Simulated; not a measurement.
# Yb2B6Mo2, r2SCAN: a self-consistent calculation at fixed positions

Program: an electronic-structure code (development build), plane waves with its own PAW datasets. The cell is a known structure type with other elements put in, at an estimated volume. It was generated, and needn't be a real material.

## Input

Lengths are in Å, energies in eV and positions fractional. Keys for the starting density, mixing and convergence are left out.

```yaml
crystal:
  lattice:
    - [6.66994349, 0.0, 0.0]
    - [0.0, 3.09558052, 0.0]
    - [-1.06583569, 0.0, 5.19232996]
  atoms:
    - { symbol: Yb, position: [0.2909, 0.25, 0.8236], spin: 1.0 }
    - { symbol: Yb, position: [0.7091, 0.75, 0.1764], spin: -1.0 }
    - { symbol: B, position: [0.992, 0.25, 0.41] }
    - { symbol: B, position: [0.008, 0.75, 0.59] }
    - { symbol: Mo, position: [0.7783, 0.25, 0.6903], spin: 2.0 }
    - { symbol: Mo, position: [0.2217, 0.75, 0.3097], spin: -2.0 }
    - { symbol: B, position: [0.996, 0.25, 0.085] }
    - { symbol: B, position: [0.004, 0.75, 0.915] }
    - { symbol: B, position: [0.475, 0.25, 0.416] }
    - { symbol: B, position: [0.525, 0.75, 0.584] }
kpoints:
  mp_grid: { grid: [3, 6, 4], shift: [0.5, 0.5, 0.5] }
magnetization:
  spin_polarized: true
scf:
  occupations: { method: fermi_dirac }
hamiltonian:
  pseudopotentials: { kind: paw }
  xc: r2scan
basis:
  ecutwfc: 500
```

## Result

- Free energy: -38492.0801 eV per cell, -3849.2080 eV per atom (its zero depends on the PAW datasets)
- Energy extrapolated to zero smearing: -38491.9610 eV per cell
- Valence electrons: 94
- k-points at the start of the run: 18
- Spin: collinear
- Total spin moment of the cell: about 0.0 μB

Electrons near each atom are the smooth valence density's integral over a sphere (radii in Å: Yb 1.40, B 1.15, Mo 1.40). The spheres may overlap, only waves up to 11 Å⁻¹ are summed, and the values aren't ionic charges. The spin moments are the program's own, from other spheres that don't overlap.

| Atom | Electrons | Spin moment, μB |
|---|---|---|
| Yb 1 | 22.38 | 0.20 |
| Yb 2 | 22.38 | -0.19 |
| B 3 | 3.47 | 0.00 |
| B 4 | 3.47 | 0.00 |
| Mo 5 | 13.16 | 0.00 |
| Mo 6 | 13.16 | 0.00 |
| B 7 | 3.47 | 0.00 |
| B 8 | 3.47 | 0.00 |
| B 9 | 3.24 | 0.00 |
| B 10 | 3.24 | 0.00 |

Long-wave Fourier components of the smooth valence density, as its integral over the cell times exp(-iG·r), in electrons:

| h k l | d, Å | Re | Im |
|---|---|---|---|
| 1 0 0 | 6.534 | -1.59 | 0.00 |
| 0 0 1 | 5.192 | 6.22 | 0.00 |
| 1 0 -1 | 4.533 | -17.0 | 0.00 |
| 1 0 1 | 3.717 | 12.5 | 0.00 |
| 2 0 0 | 3.267 | -36.6 | 0.00 |
| 2 0 -1 | 3.056 | 9.10 | 0.00 |
| 1 1 0 | 2.797 | -16.5 | 0.00 |
| 1 -1 0 | 2.797 | 16.5 | 0.00 |
| 0 1 1 | 2.659 | 36.0 | 0.00 |
| 0 1 -1 | 2.659 | -36.0 | 0.00 |
| 1 0 -2 | 2.599 | -28.1 | 0.00 |
| 0 0 2 | 2.596 | -24.4 | 0.00 |
| 1 1 -1 | 2.556 | -11.3 | 0.00 |
| 1 -1 -1 | 2.556 | 11.3 | 0.00 |

This state isn't known to be the ground state.
